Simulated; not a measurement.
# W4Mg4, a composed functional: a self-consistent calculation at fixed positions

Program: an electronic-structure code (development build), plane waves with its own PAW datasets. The cell is strained, with displaced atoms. It was generated, and needn't be a real material.

## Input

Lengths are in Å, energies in eV and positions fractional. Keys for the starting density, mixing and convergence are left out.

```yaml
crystal:
  lattice:
    - [9.237911, -0.147491, -0.108684]
    - [-0.089188, 5.627557, 0.059931]
    - [-0.029158, 0.051648, 4.840611]
  atoms:
    - { symbol: W, position: [0.995896, 0.16776, 0.288524] }
    - { symbol: W, position: [0.518618, 0.203862, 0.277913] }
    - { symbol: W, position: [0.02096, 0.839297, 0.720761] }
    - { symbol: W, position: [0.494243, 0.832631, 0.766491] }
    - { symbol: Mg, position: [0.218858, 0.677895, 0.208297] }
    - { symbol: Mg, position: [0.755306, 0.688794, 0.222344] }
    - { symbol: Mg, position: [0.250365, 0.315775, 0.778935] }
    - { symbol: Mg, position: [0.741377, 0.291563, 0.785236] }
kpoints:
  mp_grid: { grid: [2, 3, 4], shift: [0.5, 0.0, 0.0] }
magnetization:
  spin_polarized: false
scf:
  occupations: { method: fermi_dirac }
  lower_state_search: "off"
hamiltonian:
  pseudopotentials: { kind: paw }
  xc:
    exchange: { pbe: { weight: 1.0, kappa: 1.286, mu: 0.2136 } }
    correlation: { pbe: { weight: 1.0, beta: 0.0809 } }
basis:
  ecutwfc: 420
```

## Result

- Free energy: -49188.5098 eV per cell, -6148.5637 eV per atom (its zero depends on the PAW datasets)
- Energy extrapolated to zero smearing: -49188.3440 eV per cell
- Valence electrons: 96
- k-points at the start of the run: 12
- Spin: not polarised

Electrons near each atom are the smooth valence density's integral over a sphere (radii in Å: W 1.40, Mg 1.40). The spheres may overlap, only waves up to 11 Å⁻¹ are summed, and the values aren't ionic charges.

| Atom | Electrons |
|---|---|
| W 1 | 11.82 |
| W 2 | 11.74 |
| W 3 | 11.85 |
| W 4 | 11.72 |
| Mg 5 | 8.69 |
| Mg 6 | 8.63 |
| Mg 7 | 8.65 |
| Mg 8 | 8.67 |

Long-wave Fourier components of the smooth valence density, as its integral over the cell times exp(-iG·r), in electrons:

| h k l | d, Å | Re | Im |
|---|---|---|---|
| 1 0 0 | 9.234 | 1.61 | -0.17 |
| 0 1 0 | 5.625 | 7.98 | -1.80 |
| 1 -1 0 | 4.872 | -1.10 | -1.57 |
| 0 0 1 | 4.839 | 1.68 | 0.31 |
| 1 1 0 | 4.737 | 4.86 | 3.98 |
| 2 0 0 | 4.617 | 8.34 | -7.39 |
| 1 0 -1 | 4.317 | -6.64 | 1.93 |
| 1 0 1 | 4.256 | 0.21 | -2.74 |
| 0 1 1 | 3.707 | -7.15 | 6.27 |
| 0 1 -1 | 3.631 | -1.78 | -0.50 |
| 2 -1 0 | 3.625 | 25.4 | 0.14 |
| 2 1 0 | 3.515 | 27.2 | -0.06 |
| 1 -1 -1 | 3.481 | -0.66 | 3.18 |
| 1 1 1 | 3.400 | 1.06 | -0.49 |

This state isn't known to be the ground state.
